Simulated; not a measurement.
# Si2Rh4Ce2, r2SCAN: a self-consistent calculation at fixed positions

Program: an electronic-structure code (development build), plane waves with its own PAW datasets. The cell is strained, with displaced atoms. It was generated, and needn't be a real material.

## Input

Lengths are in Å, energies in eV and positions fractional. Keys for the starting density, mixing and convergence are left out.

```yaml
crystal:
  lattice:
    - [3.964851, -0.02805, -0.020747]
    - [2.043955, -8.918571, -0.030427]
    - [0.020881, -0.009201, -4.022522]
  atoms:
    - { symbol: Si, position: [0.332115, 0.348, 0.75522] }
    - { symbol: Si, position: [0.644293, 0.619902, 0.225451] }
    - { symbol: Rh, position: [0.793344, 0.489187, 0.713539] }
    - { symbol: Rh, position: [0.207387, 0.500301, 0.239505] }
    - { symbol: Ce, position: [0.110773, 0.788626, 0.777994] }
    - { symbol: Ce, position: [0.93786, 0.179718, 0.232383] }
    - { symbol: Rh, position: [0.421265, 0.090502, 0.7493] }
    - { symbol: Rh, position: [0.555512, 0.886413, 0.259851] }
  symmetry: { detect: false, time_reversal: true }
kpoints:
  mp_grid: { grid: [5, 2, 5], shift: [0.5, 0.0, 0.0] }
magnetization:
  spin_polarized: true
scf:
  occupations: { method: fermi_dirac }
  lower_state_search: "off"
hamiltonian:
  pseudopotentials: { kind: paw }
  xc: r2scan
basis:
  ecutwfc: 500
```

## Result

- Free energy: -40126.1004 eV per cell, -5015.7625 eV per atom (its zero depends on the PAW datasets)
- Energy extrapolated to zero smearing: -40125.9832 eV per cell
- Valence electrons: 100
- k-points at the start of the run: 26
- Spin: collinear
- Total spin moment of the cell: about 1.5 μB

Electrons near each atom are the smooth valence density's integral over a sphere (radii in Å: Si 1.40, Rh 1.40, Ce 1.40). The spheres may overlap, only waves up to 11 Å⁻¹ are summed, and the values aren't ionic charges. The spin moments are the program's own, from other spheres that don't overlap.

| Atom | Electrons | Spin moment, μB |
|---|---|---|
| Si 1 | 4.09 | 0.00 |
| Si 2 | 4.34 | 0.00 |
| Rh 3 | 16.79 | 0.00 |
| Rh 4 | 16.82 | 0.00 |
| Ce 5 | 9.37 | 0.70 |
| Ce 6 | 9.39 | 0.67 |
| Rh 7 | 16.55 | -0.05 |
| Rh 8 | 16.48 | -0.05 |

Long-wave Fourier components of the smooth valence density, as its integral over the cell times exp(-iG·r), in electrons:

| h k l | d, Å | Re | Im |
|---|---|---|---|
| 0 1 0 | 8.904 | -3.88 | 1.06 |
| 0 2 0 | 4.452 | 22.8 | 0.47 |
| 0 0 1 | 4.022 | -0.63 | -0.34 |
| 1 1 0 | 3.881 | -21.7 | -4.59 |
| 1 0 0 | 3.858 | -7.63 | -3.61 |
| 0 1 1 | 3.672 | 8.67 | 0.82 |
| 0 1 -1 | 3.660 | -5.30 | -0.22 |
| 1 2 0 | 3.318 | -11.3 | -2.45 |
| 1 -1 0 | 3.276 | -17.4 | 0.68 |
| 0 2 1 | 2.991 | 8.43 | -0.02 |
| 0 2 -1 | 2.978 | -14.1 | -2.20 |
| 0 3 0 | 2.968 | -34.0 | -5.41 |
| 1 1 1 | 2.809 | 10.1 | 3.06 |
| 1 0 1 | 2.797 | -4.45 | -3.22 |

This state isn't known to be the ground state. An open f shell has many self-consistent states, and a run often ends in a higher one.
